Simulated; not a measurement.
# Ca2Br2O6, PBE: a self-consistent calculation at fixed positions

Program: an electronic-structure code (development build), plane waves with its own PAW datasets. The cell is a known structure type with other elements put in, then strained and with its atoms displaced. It was generated, and needn't be a real material.

## Input

Lengths are in Å, energies in eV and positions fractional. Keys for the starting density, mixing and convergence are left out.

```yaml
crystal:
  lattice:
    - [5.673037, 0.09939, 0.102567]
    - [-2.750444, 4.90634, -0.20234]
    - [-2.69093, 1.403522, 6.166304]
  atoms:
    - { symbol: Ca, position: [0.993891, 0.989479, 0.996289] }
    - { symbol: Ca, position: [0.500212, 0.499373, 0.499557] }
    - { symbol: Br, position: [0.240143, 0.734786, 0.739842] }
    - { symbol: Br, position: [0.740106, 0.242158, 0.250216] }
    - { symbol: O, position: [0.500739, 0.746762, 0.752589] }
    - { symbol: O, position: [0.249833, 0.001733, 0.745782] }
    - { symbol: O, position: [0.992675, 0.485671, 0.756441] }
    - { symbol: O, position: [0.485232, 0.252158, 0.251742] }
    - { symbol: O, position: [0.745359, 0.985913, 0.247786] }
    - { symbol: O, position: [0.011804, 0.507109, 0.253324] }
kpoints:
  mp_grid: { grid: [4, 4, 3], shift: [0.5, 0.5, 0.5] }
magnetization:
  spin_polarized: false
scf:
  occupations: { method: fermi_dirac, width: 0.025 }
  lower_state_search: "off"
hamiltonian:
  pseudopotentials: { kind: paw }
  xc: pbe
basis:
  ecutwfc: 420
```

## Result

- Free energy: -12581.6368 eV per cell, -1258.1637 eV per atom (its zero depends on the PAW datasets)
- Energy extrapolated to zero smearing: -12581.6266 eV per cell
- Valence electrons: 70
- k-points at the start of the run: 24
- Spin: not polarised

Electrons near each atom are the smooth valence density's integral over a sphere (radii in Å: Ca 1.40, Br 1.40, O 0.95). The spheres may overlap, only waves up to 11 Å⁻¹ are summed, and the values aren't ionic charges.

| Atom | Electrons |
|---|---|
| Ca 1 | 8.26 |
| Ca 2 | 8.27 |
| Br 3 | 11.59 |
| Br 4 | 10.85 |
| O 5 | 6.12 |
| O 6 | 6.00 |
| O 7 | 6.06 |
| O 8 | 6.03 |
| O 9 | 6.05 |
| O 10 | 5.90 |

Long-wave Fourier components of the smooth valence density, as its integral over the cell times exp(-iG·r), in electrons:

| h k l | d, Å | Re | Im |
|---|---|---|---|
| 0 0 1 | 6.256 | -0.34 | 0.01 |
| 0 1 0 | 4.859 | -0.42 | 0.57 |
| 1 0 0 | 4.831 | -0.07 | -0.32 |
| 1 -1 -1 | 4.618 | 0.47 | 0.66 |
| 1 -1 0 | 4.419 | -3.99 | 0.16 |
| 1 0 -1 | 4.407 | -3.76 | 0.02 |
| 0 1 1 | 4.266 | -3.72 | -0.10 |
| 0 1 -1 | 3.517 | 27.4 | 0.45 |
| 1 0 1 | 3.424 | 27.0 | 1.47 |
| 1 -1 -2 | 3.267 | 26.1 | -0.87 |
| 0 0 2 | 3.128 | -20.9 | 0.33 |
| 1 -1 1 | 3.062 | 0.04 | -0.29 |
| 1 0 -2 | 2.998 | 0.69 | 0.21 |
| 0 1 2 | 2.903 | 0.61 | -0.38 |

This state isn't known to be the ground state.
